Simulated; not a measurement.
# O8Mo2Pd2, r2SCAN with spin-orbit coupling: a self-consistent calculation at fixed positions

Program: an electronic-structure code (development build), plane waves with its own PAW datasets. The cell is a known structure type with other elements put in, then strained and with its atoms displaced. It was generated, and needn't be a real material.

## Input

Lengths are in Å, energies in eV and positions fractional. Keys for the starting density, mixing and convergence are left out.

```yaml
crystal:
  lattice:
    - [5.102812, 0.169215, -0.092726]
    - [-0.059919, 4.878203, 0.007961]
    - [-1.100993, 0.03669, 5.652121]
  atoms:
    - { symbol: O, position: [0.80211, 0.546587, 0.398588] }
    - { symbol: O, position: [0.235972, 0.431647, 0.597956] }
    - { symbol: Mo, position: [0.02903, 0.262287, 0.344052] }
    - { symbol: Mo, position: [0.939559, 0.726448, 0.67223] }
    - { symbol: O, position: [0.222297, 0.941631, 0.424157] }
    - { symbol: O, position: [0.775239, 0.045247, 0.610446] }
    - { symbol: Pd, position: [0.503642, 0.272351, 0.8399] }
    - { symbol: Pd, position: [0.507268, 0.757392, 0.166151] }
    - { symbol: O, position: [0.220372, 0.418297, 0.152883] }
    - { symbol: O, position: [0.737504, 0.558189, 0.851339] }
    - { symbol: O, position: [0.716837, 0.105968, 0.101157] }
    - { symbol: O, position: [0.281787, 0.906502, 0.880457] }
kpoints:
  mp_grid: { grid: [4, 4, 3], shift: [0.0, 0.5, 0.5] }
magnetization:
  noncollinear: true
  spin_orbit: true
scf:
  occupations: { method: cold, width: 0.0113 }
hamiltonian:
  pseudopotentials: { kind: paw_fr }
  xc: r2scan
basis:
  ecutwfc: 500
```

## Result

- Free energy: -28423.1060 eV per cell, -2368.5922 eV per atom (its zero depends on the PAW datasets)
- Energy extrapolated to zero smearing: -28423.1060 eV per cell
- Valence electrons: 112
- k-points at the start of the run: 24
- Spin: spinor wavefunctions, with every site's spin moment under 0.01 μB

Electrons near each atom are the smooth valence density's integral over a sphere (radii in Å: O 0.95, Mo 1.40, Pd 1.40). The spheres may overlap, only waves up to 11 Å⁻¹ are summed, and the values aren't ionic charges.

| Atom | Electrons |
|---|---|
| O 1 | 5.96 |
| O 2 | 5.89 |
| Mo 3 | 13.96 |
| Mo 4 | 13.74 |
| O 5 | 5.68 |
| O 6 | 5.75 |
| Pd 7 | 18.09 |
| Pd 8 | 17.39 |
| O 9 | 5.70 |
| O 10 | 5.81 |
| O 11 | 5.77 |
| O 12 | 5.67 |

Long-wave Fourier components of the smooth valence density, as its integral over the cell times exp(-iG·r), in electrons:

| h k l | d, Å | Re | Im |
|---|---|---|---|
| 0 0 1 | 5.631 | 1.46 | 1.54 |
| 1 0 0 | 4.993 | -7.25 | 2.74 |
| 0 1 0 | 4.877 | -4.52 | -1.26 |
| 1 0 -1 | 4.196 | -22.5 | 2.73 |
| 0 1 1 | 3.714 | 4.79 | -1.55 |
| 0 1 -1 | 3.659 | -2.91 | 0.88 |
| 1 1 0 | 3.530 | -6.84 | -1.66 |
| 1 -1 0 | 3.448 | 0.82 | 0.00 |
| 1 0 1 | 3.400 | -30.6 | -0.22 |
| 1 1 -1 | 3.194 | 34.4 | -1.62 |
| 1 -1 -1 | 3.167 | -37.8 | -3.74 |
| 1 1 1 | 2.822 | -23.0 | 3.35 |
| 0 0 2 | 2.816 | -11.9 | 0.57 |
| 1 -1 1 | 2.757 | 27.2 | 2.77 |

This state isn't known to be the ground state.
